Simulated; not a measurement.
# BCe3Bi, PBE with spin-orbit coupling: a self-consistent calculation at fixed positions

Program: an electronic-structure code (development build), plane waves with its own PAW datasets. The cell is a known structure type with other elements put in, then strained and with its atoms displaced. It was generated, and needn't be a real material.

## Input

Lengths are in Å, energies in eV and positions fractional. Keys for the starting density, mixing and convergence are left out.

```yaml
crystal:
  lattice:
    - [5.230784, 0.066032, 0.053715]
    - [0.066032, 5.399666, 0.062739]
    - [0.053715, 0.062739, 5.30957]
  atoms:
    - { symbol: B, position: [0.470361, 0.469527, 0.504136] }
    - { symbol: Ce, position: [0.54205, 0.464936, 0.979379] }
    - { symbol: Ce, position: [0.95527, 0.467916, 0.482189] }
    - { symbol: Ce, position: [0.464911, 0.043943, 0.511877] }
    - { symbol: Bi, position: [0.938491, 0.009434, 0.029535] }
kpoints:
  mp_grid: { grid: [4, 4, 4], shift: [0.5, 0.5, 0.5] }
magnetization:
  noncollinear: true
  spin_orbit: true
scf:
  occupations: { method: fermi_dirac, width: 0.0646 }
hamiltonian:
  pseudopotentials: { kind: paw_fr }
  xc: pbe
basis:
  ecutwfc: 420
```

## Result

- Free energy: -32339.3820 eV per cell, -6467.8764 eV per atom (its zero depends on the PAW datasets)
- Energy extrapolated to zero smearing: -32339.2409 eV per cell
- Valence electrons: 54
- k-points at the start of the run: 32
- Spin: spinor wavefunctions, with every site's spin moment under 0.01 μB

Electrons near each atom are the smooth valence density's integral over a sphere (radii in Å: B 1.15, Ce 1.40, Bi 1.40). The spheres may overlap, only waves up to 11 Å⁻¹ are summed, and the values aren't ionic charges.

| Atom | Electrons |
|---|---|
| B 1 | 2.80 |
| Ce 2 | 9.39 |
| Ce 3 | 9.40 |
| Ce 4 | 9.43 |
| Bi 5 | 12.92 |

Long-wave Fourier components of the smooth valence density, as its integral over the cell times exp(-iG·r), in electrons:

| h k l | d, Å | Re | Im |
|---|---|---|---|
| 0 1 0 | 5.397 | 0.96 | -7.28 |
| 0 0 1 | 5.308 | 0.71 | -1.37 |
| 1 0 0 | 5.229 | 0.25 | 6.81 |
| 0 1 1 | 3.829 | 5.78 | -0.04 |
| 1 1 0 | 3.802 | 5.72 | 1.10 |
| 1 0 1 | 3.763 | 5.87 | 1.60 |
| 0 1 -1 | 3.741 | 5.59 | 3.00 |
| 1 -1 0 | 3.710 | 4.65 | -2.24 |
| 1 0 -1 | 3.688 | 4.31 | 8.73 |
| 1 1 1 | 3.137 | 20.6 | 3.15 |
| 1 1 -1 | 3.047 | 19.3 | 4.27 |
| 1 -1 -1 | 3.043 | 17.4 | 4.39 |
| 1 -1 1 | 3.039 | 19.4 | 3.34 |
| 0 2 0 | 2.699 | 17.9 | 0.97 |

A later search on this cell and these settings reached a state 14 meV per atom lower, so the state above isn't the ground state. An open f shell has many self-consistent states, and a run often ends in a higher one.
